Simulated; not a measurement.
# K2AlF5, r2SCAN: a self-consistent calculation at fixed positions

Program: an electronic-structure code (development build), plane waves with its own PAW datasets. The cell is disordered. It was generated, and needn't be a real material.

## Input

Lengths are in Å, energies in eV and positions fractional. Keys for the starting density, mixing and convergence are left out.

```yaml
crystal:
  lattice:
    - [4.495086, 0.287079, 0.496134]
    - [1.381333, 5.484744, 0.546856]
    - [-0.305651, 0.410762, 5.62552]
  atoms:
    - { symbol: K, position: [0.70377, 0.662056, 0.350643] }
    - { symbol: K, position: [0.645441, 0.257225, 0.941522] }
    - { symbol: Al, position: [0.898615, 0.090114, 0.466834] }
    - { symbol: F, position: [0.305692, 0.128883, 0.301518] }
    - { symbol: F, position: [0.131204, 0.342863, 0.681673] }
    - { symbol: F, position: [0.545852, 0.881692, 0.750802] }
    - { symbol: F, position: [0.171591, 0.71266, 0.606948] }
    - { symbol: F, position: [0.894264, 0.633235, 0.803475] }
kpoints:
  mp_grid: { grid: [4, 4, 3], shift: [0.5, 0.0, 0.5] }
magnetization:
  spin_polarized: false
scf:
  occupations: { method: methfessel_paxton, width: 0.1146 }
  lower_state_search: "off"
hamiltonian:
  pseudopotentials: { kind: paw }
  xc: r2scan
basis:
  ecutwfc: 500
```

## Result

- Free energy: -7670.3653 eV per cell, -958.7957 eV per atom (its zero depends on the PAW datasets)
- Energy extrapolated to zero smearing: -7670.3638 eV per cell
- Valence electrons: 56
- k-points at the start of the run: 24
- Spin: not polarised

Electrons near each atom are the smooth valence density's integral over a sphere (radii in Å: K 1.40, Al 1.40, F 0.96). The spheres may overlap, only waves up to 11 Å⁻¹ are summed, and the values aren't ionic charges.

| Atom | Electrons |
|---|---|
| K 1 | 7.87 |
| K 2 | 7.87 |
| Al 3 | 1.71 |
| F 4 | 6.69 |
| F 5 | 6.63 |
| F 6 | 6.59 |
| F 7 | 6.70 |
| F 8 | 6.59 |

Long-wave Fourier components of the smooth valence density, as the integral over the cell of the density times exp(-iG·r), in electrons:

| h k l | d, Å | Re | Im |
|---|---|---|---|
| 0 0 1 | 5.582 | -7.07 | 13.1 |
| 0 1 0 | 5.343 | -2.85 | 3.38 |
| 1 0 0 | 4.304 | -1.07 | 1.44 |
| 0 1 1 | 4.165 | -4.68 | -13.3 |
| 1 1 0 | 4.008 | -16.8 | -2.12 |
| 0 1 -1 | 3.613 | 6.23 | -2.73 |
| 1 1 1 | 3.455 | -2.05 | 0.36 |
| 1 0 1 | 3.430 | -4.63 | 15.2 |
| 1 0 -1 | 3.387 | -4.12 | 3.50 |
| 1 1 -1 | 3.087 | 10.5 | 6.82 |
| 1 -1 0 | 2.939 | -3.79 | -5.91 |
| 0 0 2 | 2.791 | -13.3 | 5.31 |
| 1 -1 -1 | 2.678 | 4.24 | 8.31 |
| 0 2 0 | 2.671 | -13.5 | -6.50 |

This state isn't known to be the ground state.
